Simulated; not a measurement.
# Na2Fe2F6, PBE: a self-consistent calculation at fixed positions

Program: an electronic-structure code (development build), plane waves with its own PAW datasets. The cell is strained, with displaced atoms. It was generated, and needn't be a real material.

## Input

Lengths are in Å, energies in eV and positions fractional. Keys for the starting density, mixing and convergence are left out.

```yaml
crystal:
  lattice:
    - [3.150031, 0.024132, 0.014559]
    - [1.535759, -5.335644, -0.000248]
    - [-0.034609, -0.011, -7.568726]
  atoms:
    - { symbol: Na, position: [0.789071, 0.488871, 0.786684] }
    - { symbol: Na, position: [0.211525, 0.482783, 0.26099] }
    - { symbol: Fe, position: [0.014694, 0.032806, 0.999219] }
    - { symbol: Fe, position: [0.955418, 0.991607, 0.510383] }
    - { symbol: F, position: [0.100858, 0.816649, 0.752417] }
    - { symbol: F, position: [0.925541, 0.211945, 0.253257] }
    - { symbol: F, position: [0.666637, 0.731273, 0.07318] }
    - { symbol: F, position: [0.338779, 0.230879, 0.554487] }
    - { symbol: F, position: [0.38991, 0.244224, 0.963856] }
    - { symbol: F, position: [0.63227, 0.741108, 0.437667] }
kpoints:
  mp_grid: { grid: [6, 4, 3], shift: [0.5, 0.5, 0.0] }
magnetization:
  spin_polarized: false
scf:
  occupations: { method: fermi_dirac }
  lower_state_search: "off"
hamiltonian:
  pseudopotentials: { kind: paw }
  xc: pbe
basis:
  ecutwfc: 420
```

## Result

- Free energy: -16785.2346 eV per cell, -1678.5235 eV per atom (its zero depends on the PAW datasets)
- Energy extrapolated to zero smearing: -16785.1416 eV per cell
- Valence electrons: 92
- k-points at the start of the run: 36
- Spin: not polarised

Electrons near each atom are the smooth valence density's integral over a sphere (radii in Å: Na 1.40, Fe 1.40, F 0.96). The spheres may overlap, only waves up to 11 Å⁻¹ are summed, and the values aren't ionic charges.

| Atom | Electrons |
|---|---|
| Na 1 | 8.26 |
| Na 2 | 8.55 |
| Fe 3 | 15.46 |
| Fe 4 | 15.41 |
| F 5 | 6.67 |
| F 6 | 6.70 |
| F 7 | 6.65 |
| F 8 | 6.68 |
| F 9 | 6.73 |
| F 10 | 6.67 |

Long-wave Fourier components of the smooth valence density, as its integral over the cell times exp(-iG·r), in electrons:

| h k l | d, Å | Re | Im |
|---|---|---|---|
| 0 0 1 | 7.569 | 1.36 | -1.04 |
| 0 1 0 | 5.347 | 16.1 | -3.84 |
| 0 1 1 | 4.373 | -5.80 | -0.69 |
| 0 1 -1 | 4.362 | 1.29 | -6.64 |
| 0 0 2 | 3.784 | 17.4 | 1.38 |
| 0 1 2 | 3.093 | 31.7 | -7.45 |
| 0 1 -2 | 3.085 | 31.8 | 2.97 |
| 1 0 0 | 3.034 | 21.3 | 2.04 |
| 1 1 0 | 3.009 | 9.54 | -2.22 |
| 1 0 -1 | 2.825 | 1.55 | -1.75 |
| 1 0 1 | 2.807 | -1.06 | 0.14 |
| 1 1 -1 | 2.804 | -0.19 | -10.1 |
| 1 1 1 | 2.789 | 1.74 | -2.28 |
| 0 2 0 | 2.674 | 4.55 | -2.87 |

This state isn't known to be the ground state.
